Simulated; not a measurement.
# KO2Rb2, r2SCAN: a self-consistent calculation at fixed positions

Program: an electronic-structure code (development build), plane waves with its own PAW datasets. The cell is a known structure type with other elements put in, at an estimated volume. It was generated, and needn't be a real material.

## Input

Lengths are in Å, energies in eV and positions fractional. Keys for the starting density, mixing and convergence are left out.

```yaml
crystal:
  lattice:
    - [0.0, 4.326888, 0.0]
    - [4.326888, 0.0, 0.0]
    - [2.163444, 2.163444, -7.442687]
  atoms:
    - { symbol: K, position: [0.0, 0.0, 0.0] }
    - { symbol: O, position: [0.1387, 0.1387, 0.7226] }
    - { symbol: O, position: [0.8613, 0.8613, 0.2774] }
    - { symbol: Rb, position: [0.333, 0.333, 0.334] }
    - { symbol: Rb, position: [0.667, 0.667, 0.666] }
kpoints:
  mp_grid: { grid: [4, 4, 3], shift: [0.0, 0.0, 0.0] }
magnetization:
  spin_polarized: false
scf:
  occupations: { method: fermi_dirac, width: 0.0345 }
  lower_state_search: "off"
hamiltonian:
  pseudopotentials: { kind: paw }
  xc: r2scan
basis:
  ecutwfc: 500
```

## Result

- Free energy: -9233.9257 eV per cell, -1846.7851 eV per atom (its zero depends on the PAW datasets)
- Energy extrapolated to zero smearing: -9233.9034 eV per cell
- Valence electrons: 39
- k-points at the start of the run: 17
- Spin: not polarised

Electrons near each atom are the smooth valence density's integral over a sphere (radii in Å: K 1.40, O 0.95, Rb 1.40). The spheres may overlap, only waves up to 11 Å⁻¹ are summed, and the values aren't ionic charges.

| Atom | Electrons |
|---|---|
| K 1 | 8.27 |
| O 2 | 5.52 |
| O 3 | 5.52 |
| Rb 4 | 7.46 |
| Rb 5 | 7.46 |

Long-wave Fourier components of the smooth valence density, as its integral over the cell times exp(-iG·r), in electrons:

| h k l | d, Å | Re | Im |
|---|---|---|---|
| 0 0 1 | 7.443 | -2.02 | 0.00 |
| 0 1 0 | 4.155 | 7.76 | 0.00 |
| 0 1 1 | 4.155 | 7.76 | 0.00 |
| 1 0 0 | 4.155 | 7.76 | 0.00 |
| 1 0 1 | 4.155 | 7.76 | 0.00 |
| 0 0 2 | 3.721 | -9.49 | 0.00 |
| 0 1 2 | 3.261 | 6.36 | 0.00 |
| 0 1 -1 | 3.261 | 6.36 | 0.00 |
| 1 0 2 | 3.261 | 6.36 | 0.00 |
| 1 0 -1 | 3.261 | 6.36 | 0.00 |
| 1 1 1 | 3.060 | 23.0 | 0.00 |
| 1 -1 0 | 3.060 | 23.0 | 0.00 |
| 1 1 0 | 2.830 | -0.53 | 0.00 |
| 1 1 2 | 2.830 | -0.53 | 0.00 |

This state isn't known to be the ground state.
